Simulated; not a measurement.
# Mn2O6La2, r2SCAN +U: a self-consistent calculation at fixed positions

Program: an electronic-structure code (development build), plane waves with its own PAW datasets. The cell is a known structure type with other elements put in, at an estimated volume. It was generated, and needn't be a real material.

## Input

Lengths are in Å, energies in eV and positions fractional. Keys for the starting density, mixing and convergence are left out.

```yaml
crystal:
  lattice:
    - [3.95021767, 0.0, 0.0]
    - [0.0, 3.95021767, 0.0]
    - [0.0, 0.0, 7.90043533]
  atoms:
    - { symbol: Mn, position: [0.0, 0.0, 0.0], spin: 4.0 }
    - { symbol: Mn, position: [0.0, 0.0, 0.5], spin: 4.0 }
    - { symbol: O, position: [0.5, 0.0, 0.0] }
    - { symbol: O, position: [0.5, 0.0, 0.5] }
    - { symbol: O, position: [0.0, 0.5, 0.0] }
    - { symbol: O, position: [0.0, 0.5, 0.5] }
    - { symbol: O, position: [0.0, 0.0, 0.25] }
    - { symbol: O, position: [0.0, 0.0, 0.75] }
    - { symbol: La, position: [0.5, 0.5, 0.25] }
    - { symbol: La, position: [0.5, 0.5, 0.75] }
kpoints:
  mp_grid: { grid: [5, 5, 3], shift: [0.0, 0.0, 0.5] }
magnetization:
  spin_polarized: true
scf:
  occupations: { method: fermi_dirac }
hamiltonian:
  pseudopotentials: { kind: paw }
  xc: r2scan
  hubbard:
    projectors: all-electron-ortho-atomic
    sites: [{ species: Mn, l: d, u_eff: 5.97 }]
basis:
  ecutwfc: 500
```

## Result

- Free energy: -23757.7988 eV per cell, -2375.7799 eV per atom (its zero depends on the PAW datasets)
- Energy extrapolated to zero smearing: -23757.7731 eV per cell
- Valence electrons: 88
- k-points at the start of the run: 12
- Spin: collinear
- Total spin moment of the cell: about 8.0 μB

Electrons near each atom are the smooth valence density's integral over a sphere (radii in Å: Mn 1.40, O 0.95, La 1.40). The spheres may overlap, only waves up to 11 Å⁻¹ are summed, and the values aren't ionic charges. The spin moments are the program's own, from other spheres that don't overlap.

| Atom | Electrons | Spin moment, μB |
|---|---|---|
| Mn 1 | 15.18 | 3.69 |
| Mn 2 | 15.18 | 3.69 |
| O 3 | 5.74 | -0.08 |
| O 4 | 5.74 | -0.08 |
| O 5 | 5.74 | -0.08 |
| O 6 | 5.74 | -0.08 |
| O 7 | 5.74 | -0.10 |
| O 8 | 5.74 | -0.10 |
| La 9 | 8.02 | 0.01 |
| La 10 | 8.02 | 0.01 |

Long-wave Fourier components of the smooth valence density, as its integral over the cell times exp(-iG·r), in electrons:

| h k l | d, Å | Re | Im |
|---|---|---|---|
| 0 1 0 | 3.950 | 22.3 | 0.00 |
| 1 0 0 | 3.950 | 22.3 | 0.00 |
| 0 0 2 | 3.950 | 22.3 | 0.00 |
| 1 1 0 | 2.793 | 17.9 | 0.00 |
| 1 -1 0 | 2.793 | 17.9 | 0.00 |
| 0 1 2 | 2.793 | 17.9 | 0.00 |
| 0 1 -2 | 2.793 | 17.9 | 0.00 |
| 1 0 2 | 2.793 | 17.9 | 0.00 |
| 1 0 -2 | 2.793 | 17.9 | 0.00 |
| 1 1 2 | 2.281 | -9.03 | 0.00 |
| 1 1 -2 | 2.281 | -9.03 | 0.00 |
| 1 -1 2 | 2.281 | -9.03 | 0.00 |
| 1 -1 -2 | 2.281 | -9.03 | 0.00 |
| 0 2 0 | 1.975 | 35.4 | 0.00 |

This state isn't known to be the ground state.
